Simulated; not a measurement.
# BaTiO3, PBE: a self-consistent calculation at fixed positions

Program: an electronic-structure code (development build), plane waves with its own PAW datasets. The cell matches entry 9014743 of the Crystallography Open Database, at 1.035 times its volume per atom.

## Input

Lengths are in Å, energies in eV and positions fractional. Keys for the starting density, mixing and convergence are left out.

```yaml
crystal:
  lattice:
    - [4.05007317, 0.0, 0.0]
    - [0.01138059, 4.05005294, 0.0]
    - [0.01138059, 0.01135024, 4.05004282]
  atoms:
    - { symbol: Ba, position: [0.0, 0.0, 0.0] }
    - { symbol: Ti, position: [0.4872, 0.4872, 0.4872] }
    - { symbol: O, position: [0.5109, 0.5109, 0.0193] }
    - { symbol: O, position: [0.0193, 0.5109, 0.5109] }
    - { symbol: O, position: [0.5109, 0.0193, 0.5109] }
kpoints:
  mp_grid: { grid: [5, 5, 5], shift: [0.5, 0.5, 0.5] }
magnetization:
  spin_polarized: false
scf:
  occupations: { method: fermi_dirac }
  lower_state_search: "off"
hamiltonian:
  pseudopotentials: { kind: paw }
  xc: pbe
basis:
  ecutwfc: 420
```

## Result

- Free energy: -10159.6217 eV per cell, -2031.9243 eV per atom (its zero depends on the PAW datasets)
- Energy extrapolated to zero smearing: -10159.6217 eV per cell
- Valence electrons: 40
- k-points at the start of the run: 19
- Spin: not polarised

Electrons near each atom are the smooth valence density's integral over a sphere (radii in Å: Ba 1.40, Ti 1.40, O 0.95). The spheres may overlap, only waves up to 11 Å⁻¹ are summed, and the values aren't ionic charges.

| Atom | Electrons |
|---|---|
| Ba 1 | 7.43 |
| Ti 2 | 11.74 |
| O 3 | 5.69 |
| O 4 | 5.69 |
| O 5 | 5.69 |

Long-wave Fourier components of the smooth valence density, as its integral over the cell times exp(-iG·r), in electrons:

| h k l | d, Å | Re | Im |
|---|---|---|---|
| 0 0 1 | 4.050 | -8.53 | -0.64 |
| 1 0 0 | 4.050 | -8.53 | -0.64 |
| 0 1 0 | 4.050 | -8.53 | -0.64 |
| 0 1 1 | 2.868 | 5.70 | 2.22 |
| 1 0 1 | 2.868 | 5.70 | 2.22 |
| 1 1 0 | 2.868 | 5.70 | 2.22 |
| 1 0 -1 | 2.860 | 5.65 | 0.00 |
| 0 1 -1 | 2.860 | 5.65 | 0.00 |
| 1 -1 0 | 2.860 | 5.65 | 0.00 |
| 1 1 1 | 2.345 | 6.98 | -4.27 |
| 1 -1 1 | 2.336 | 7.11 | -1.43 |
| 1 -1 -1 | 2.336 | 7.11 | 1.43 |
| 1 1 -1 | 2.336 | 7.11 | -1.43 |
| 0 0 2 | 2.025 | 14.9 | -0.83 |

This state isn't known to be the ground state.
